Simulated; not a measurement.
# Se3OIn2, a composed functional: a self-consistent calculation at fixed positions

Program: an electronic-structure code (development build), plane waves with its own PAW datasets. The cell is a crystal's, with a point defect. It was generated, and needn't be a real material.

## Input

Lengths are in Å, energies in eV and positions fractional. Keys for the starting density, mixing and convergence are left out.

```yaml
crystal:
  lattice:
    - [0.057021, 5.43046, -0.066348]
    - [5.591845, 0.057021, 0.016666]
    - [2.807374, 2.811654, -5.713034]
  atoms:
    - { symbol: Se, position: [0.375016, 0.396796, 0.726766] }
    - { symbol: Se, position: [0.613251, 0.066328, 0.261215] }
    - { symbol: Se, position: [0.229196, 0.594858, 0.284353] }
    - { symbol: O, position: [0.023654, 0.027172, 0.017538] }
    - { symbol: In, position: [0.763653, 0.24031, 0.472854] }
    - { symbol: In, position: [0.52086, 0.528113, 0.977299] }
kpoints:
  mp_grid: { grid: [4, 4, 3], shift: [0.5, 0.5, 0.5] }
magnetization:
  spin_polarized: false
scf:
  occupations: { method: fermi_dirac }
  lower_state_search: "off"
hamiltonian:
  pseudopotentials: { kind: paw }
  xc: { exchange: { pbe: 0.35, b88: 0.65 }, correlation: lda }
total_charge: -2
basis:
  ecutwfc: 420
```

## Result

- Free energy: -28436.7331 eV per cell, -4739.4555 eV per atom (its zero depends on the PAW datasets)
- Energy extrapolated to zero smearing: -28436.6960 eV per cell
- Valence electrons: 82
- k-points at the start of the run: 24
- Spin: not polarised

Electrons near each atom are the smooth valence density's integral over a sphere (radii in Å: Se 1.40, O 0.95, In 1.40). The spheres may overlap, only waves up to 11 Å⁻¹ are summed, and the values aren't ionic charges.

| Atom | Electrons |
|---|---|
| Se 1 | 15.16 |
| Se 2 | 15.13 |
| Se 3 | 15.34 |
| O 4 | 5.44 |
| In 5 | 11.66 |
| In 6 | 11.84 |

Long-wave Fourier components of the smooth valence density, as its integral over the cell times exp(-iG·r), in electrons:

| h k l | d, Å | Re | Im |
|---|---|---|---|
| 0 0 1 | 5.687 | -0.45 | -14.8 |
| 0 1 0 | 5.030 | -13.9 | -15.5 |
| 0 1 1 | 5.005 | 5.99 | -3.35 |
| 1 0 1 | 4.946 | 2.75 | -9.05 |
| 1 0 0 | 4.854 | -21.9 | -3.58 |
| 1 1 1 | 3.936 | 13.7 | -8.51 |
| 1 -1 0 | 3.855 | -2.57 | 16.6 |
| 1 1 2 | 3.256 | 16.0 | -29.7 |
| 1 -1 1 | 3.223 | 31.4 | 28.4 |
| 1 1 0 | 3.217 | 22.0 | 27.8 |
| 1 -1 -1 | 3.159 | 10.8 | -34.3 |
| 0 1 -1 | 3.147 | -7.68 | 20.0 |
| 1 0 2 | 3.144 | 10.6 | 16.9 |
| 0 1 2 | 3.129 | 2.55 | -4.40 |

This state isn't known to be the ground state.
